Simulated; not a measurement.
# Rh4Ce4Ge4, a composed functional: a self-consistent calculation at fixed positions

Program: an electronic-structure code (development build), plane waves with its own PAW datasets. The cell matches entry 4002629 of the Crystallography Open Database, at 1.043 times its volume per atom.

## Input

Lengths are in Å, energies in eV and positions fractional. Keys for the starting density, mixing and convergence are left out.

```yaml
crystal:
  lattice:
    - [7.53442342, 0.0, 0.0]
    - [0.0, 4.53039028, 0.0]
    - [0.0, 0.0, 7.22205265]
  atoms:
    - { symbol: Rh, position: [0.63935, 0.25, 0.42977] }
    - { symbol: Rh, position: [0.86065, 0.75, 0.92977] }
    - { symbol: Rh, position: [0.13935, 0.25, 0.07023] }
    - { symbol: Rh, position: [0.36065, 0.75, 0.57023] }
    - { symbol: Ce, position: [0.98464, 0.25, 0.6748] }
    - { symbol: Ce, position: [0.51536, 0.75, 0.1748] }
    - { symbol: Ce, position: [0.48464, 0.25, 0.8252] }
    - { symbol: Ce, position: [0.01536, 0.75, 0.3252] }
    - { symbol: Ge, position: [0.30369, 0.25, 0.39051] }
    - { symbol: Ge, position: [0.19631, 0.75, 0.89051] }
    - { symbol: Ge, position: [0.80369, 0.25, 0.10949] }
    - { symbol: Ge, position: [0.69631, 0.75, 0.60949] }
kpoints:
  mp_grid: { grid: [3, 4, 3], shift: [0.5, 0.5, 0.0] }
magnetization:
  spin_polarized: false
scf:
  occupations: { method: fermi_dirac }
  lower_state_search: "off"
hamiltonian:
  pseudopotentials: { kind: paw }
  xc: { exchange: rpbe, correlation: lyp }
basis:
  ecutwfc: 420
```

## Result

- Free energy: -69160.3126 eV per cell, -5763.3594 eV per atom (its zero depends on the PAW datasets)
- Energy extrapolated to zero smearing: -69159.9028 eV per cell
- Valence electrons: 172
- k-points at the start of the run: 8
- Spin: not polarised

Electrons near each atom are the smooth valence density's integral over a sphere (radii in Å: Rh 1.40, Ce 1.40, Ge 1.40). The spheres may overlap, only waves up to 11 Å⁻¹ are summed, and the values aren't ionic charges.

| Atom | Electrons |
|---|---|
| Rh 1 | 16.32 |
| Rh 2 | 16.32 |
| Rh 3 | 16.32 |
| Rh 4 | 16.32 |
| Ce 5 | 9.44 |
| Ce 6 | 9.44 |
| Ce 7 | 9.44 |
| Ce 8 | 9.44 |
| Ge 9 | 13.13 |
| Ge 10 | 13.13 |
| Ge 11 | 13.13 |
| Ge 12 | 13.13 |

Long-wave Fourier components of the smooth valence density, as its integral over the cell times exp(-iG·r), in electrons:

| h k l | d, Å | Re | Im |
|---|---|---|---|
| 1 0 1 | 5.214 | 30.7 | 0.00 |
| 1 0 -1 | 5.214 | 30.7 | 0.00 |
| 0 1 1 | 3.838 | -26.7 | 0.00 |
| 0 1 -1 | 3.838 | 26.7 | 0.00 |
| 2 0 0 | 3.767 | -18.4 | 0.00 |
| 0 0 2 | 3.611 | 25.3 | 0.00 |
| 1 1 1 | 3.420 | -3.66 | 0.00 |
| 1 1 -1 | 3.420 | -3.66 | 0.00 |
| 1 -1 1 | 3.420 | 3.66 | 0.00 |
| 1 -1 -1 | 3.420 | 3.66 | 0.00 |
| 2 0 1 | 3.340 | -7.08 | 0.00 |
| 2 0 -1 | 3.340 | 7.08 | 0.00 |
| 1 0 2 | 3.256 | 12.1 | 0.00 |
| 1 0 -2 | 3.256 | -12.1 | 0.00 |

This state isn't known to be the ground state.
